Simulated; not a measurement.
# ICu, PBE0: a self-consistent calculation at fixed positions

Program: an electronic-structure code (development build), plane waves with its own PAW datasets. The cell matches entry 7222857 of the Crystallography Open Database, at 0.980 times its volume per atom.

## Input

Lengths are in Å, energies in eV and positions fractional. Keys for the starting density, mixing and convergence are left out.

```yaml
crystal:
  lattice:
    - [0.0, 3.05458837, 3.05458837]
    - [3.05458837, 0.0, 3.05458837]
    - [3.05458837, 3.05458837, 0.0]
  atoms:
    - { symbol: I, position: [0.25, 0.25, 0.25] }
    - { symbol: Cu, position: [0.0, 0.0, 0.0], spin: 1.0 }
kpoints:
  mp_grid: { grid: [3, 3, 3], shift: [0, 0, 0] }
magnetization:
  spin_polarized: true
scf:
  occupations: { method: cold, width: 0.0493 }
hamiltonian:
  pseudopotentials: { kind: paw }
  xc: pbe0
basis:
  ecutwfc: 420
```

## Result

The hybrid ran on the mesh above. Its free energy and density were then corrected to a 5×5×5 mesh, by adding the change that a PBE run showed between the two meshes.

- Free energy: -14141.6882 eV per cell, -7070.8441 eV per atom (its zero depends on the PAW datasets)
- Valence electrons: 36
- k-points at the start of the run: 4
- Spin: collinear, with every site's spin moment under 0.01 μB

Electrons near each atom are the smooth valence density's integral over a sphere (radii in Å: I 1.40, Cu 1.40). The spheres may overlap, only waves up to 11 Å⁻¹ are summed, and the values aren't ionic charges.

| Atom | Electrons |
|---|---|
| I 1 | 15.22 |
| Cu 2 | 18.34 |

Long-wave Fourier components of the smooth valence density, as its integral over the cell times exp(-iG·r), in electrons:

| h k l | d, Å | Re | Im |
|---|---|---|---|
| 0 0 1 | 3.527 | 15.6 | -11.4 |
| 0 1 0 | 3.527 | 15.6 | -11.4 |
| 1 0 0 | 3.527 | 15.6 | -11.4 |
| 1 1 1 | 3.527 | 15.6 | 11.4 |
| 0 1 1 | 3.055 | 4.49 | 0.00 |
| 1 0 1 | 3.055 | 4.49 | 0.00 |
| 1 1 0 | 3.055 | 4.49 | 0.00 |
| 0 1 -1 | 2.160 | 19.3 | 0.00 |
| 1 0 -1 | 2.160 | 19.3 | 0.00 |
| 1 1 2 | 2.160 | 19.3 | 0.00 |
| 1 -1 0 | 2.160 | 19.3 | 0.00 |
| 1 2 1 | 2.160 | 19.3 | 0.00 |
| 2 1 1 | 2.160 | 19.3 | 0.00 |
| 1 1 -1 | 1.842 | 10.7 | -5.75 |

This state isn't known to be the ground state.
